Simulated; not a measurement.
# Nd4Sn2Nb10, PBE: a self-consistent calculation at fixed positions

Program: an electronic-structure code (development build), plane waves with its own PAW datasets. The cell is a known structure type with other elements put in, at an estimated volume. It was generated, and needn't be a real material.

## Input

Lengths are in Å, energies in eV and positions fractional. Keys for the starting density, mixing and convergence are left out.

```yaml
crystal:
  lattice:
    - [4.501035, 0.0, 0.0]
    - [2.250517, -8.350799, 0.0]
    - [0.0, 0.0, -9.17121]
  atoms:
    - { symbol: Nd, position: [0.79598, 0.40804, 0.75] }
    - { symbol: Nd, position: [0.20402, 0.59196, 0.25] }
    - { symbol: Nd, position: [0.0, 0.0, 0.0] }
    - { symbol: Nd, position: [0.0, 0.0, 0.5] }
    - { symbol: Sn, position: [0.44534, 0.10932, 0.75] }
    - { symbol: Sn, position: [0.55466, 0.89068, 0.25] }
    - { symbol: Nb, position: [0.18592, 0.62816, 0.89153] }
    - { symbol: Nb, position: [0.81408, 0.37184, 0.39153] }
    - { symbol: Nb, position: [0.81408, 0.37184, 0.10847] }
    - { symbol: Nb, position: [0.18592, 0.62816, 0.60847] }
    - { symbol: Nb, position: [0.34439, 0.31122, 0.98261] }
    - { symbol: Nb, position: [0.65561, 0.68878, 0.48261] }
    - { symbol: Nb, position: [0.65561, 0.68878, 0.01739] }
    - { symbol: Nb, position: [0.34439, 0.31122, 0.51739] }
    - { symbol: Nb, position: [0.60514, 0.78972, 0.75] }
    - { symbol: Nb, position: [0.39486, 0.21028, 0.25] }
kpoints:
  mp_grid: { grid: [4, 2, 2], shift: [0.5, 0.5, 0.0] }
magnetization:
  spin_polarized: false
scf:
  occupations: { method: fermi_dirac, width: 0.017 }
  lower_state_search: "off"
hamiltonian:
  pseudopotentials: { kind: paw }
  xc: pbe
basis:
  ecutwfc: 420
```

## Result

- Free energy: -86883.4874 eV per cell, -5430.2180 eV per atom (its zero depends on the PAW datasets)
- Energy extrapolated to zero smearing: -86883.4268 eV per cell
- Valence electrons: 214
- k-points at the start of the run: 8
- Spin: not polarised

Electrons near each atom are the smooth valence density's integral over a sphere (radii in Å: Nd 1.40, Sn 1.40, Nb 1.40). The spheres may overlap, only waves up to 11 Å⁻¹ are summed, and the values aren't ionic charges.

| Atom | Electrons |
|---|---|
| Nd 1 | 11.69 |
| Nd 2 | 11.69 |
| Nd 3 | 11.51 |
| Nd 4 | 11.51 |
| Sn 5 | 12.60 |
| Sn 6 | 12.60 |
| Nb 7 | 11.73 |
| Nb 8 | 11.73 |
| Nb 9 | 11.73 |
| Nb 10 | 11.73 |
| Nb 11 | 11.73 |
| Nb 12 | 11.73 |
| Nb 13 | 11.73 |
| Nb 14 | 11.73 |
| Nb 15 | 11.59 |
| Nb 16 | 11.59 |

Long-wave Fourier components of the smooth valence density, as its integral over the cell times exp(-iG·r), in electrons:

| h k l | d, Å | Re | Im |
|---|---|---|---|
| 0 1 0 | 8.351 | -20.8 | 0.00 |
| 0 1 1 | 6.175 | -9.11 | 0.00 |
| 0 1 -1 | 6.175 | 9.11 | 0.00 |
| 0 0 2 | 4.586 | 4.68 | 0.00 |
| 1 0 0 | 4.346 | -16.8 | 0.00 |
| 1 1 0 | 4.346 | -16.8 | 0.00 |
| 0 2 0 | 4.175 | -14.1 | 0.00 |
| 0 1 2 | 4.019 | -5.56 | 0.00 |
| 0 1 -2 | 4.019 | -5.56 | 0.00 |
| 1 0 1 | 3.927 | 2.75 | 0.00 |
| 1 0 -1 | 3.927 | -2.75 | 0.00 |
| 1 1 1 | 3.927 | -2.76 | 0.00 |
| 1 1 -1 | 3.927 | 2.76 | 0.00 |
| 0 2 1 | 3.800 | 14.6 | 0.00 |

This state isn't known to be the ground state.
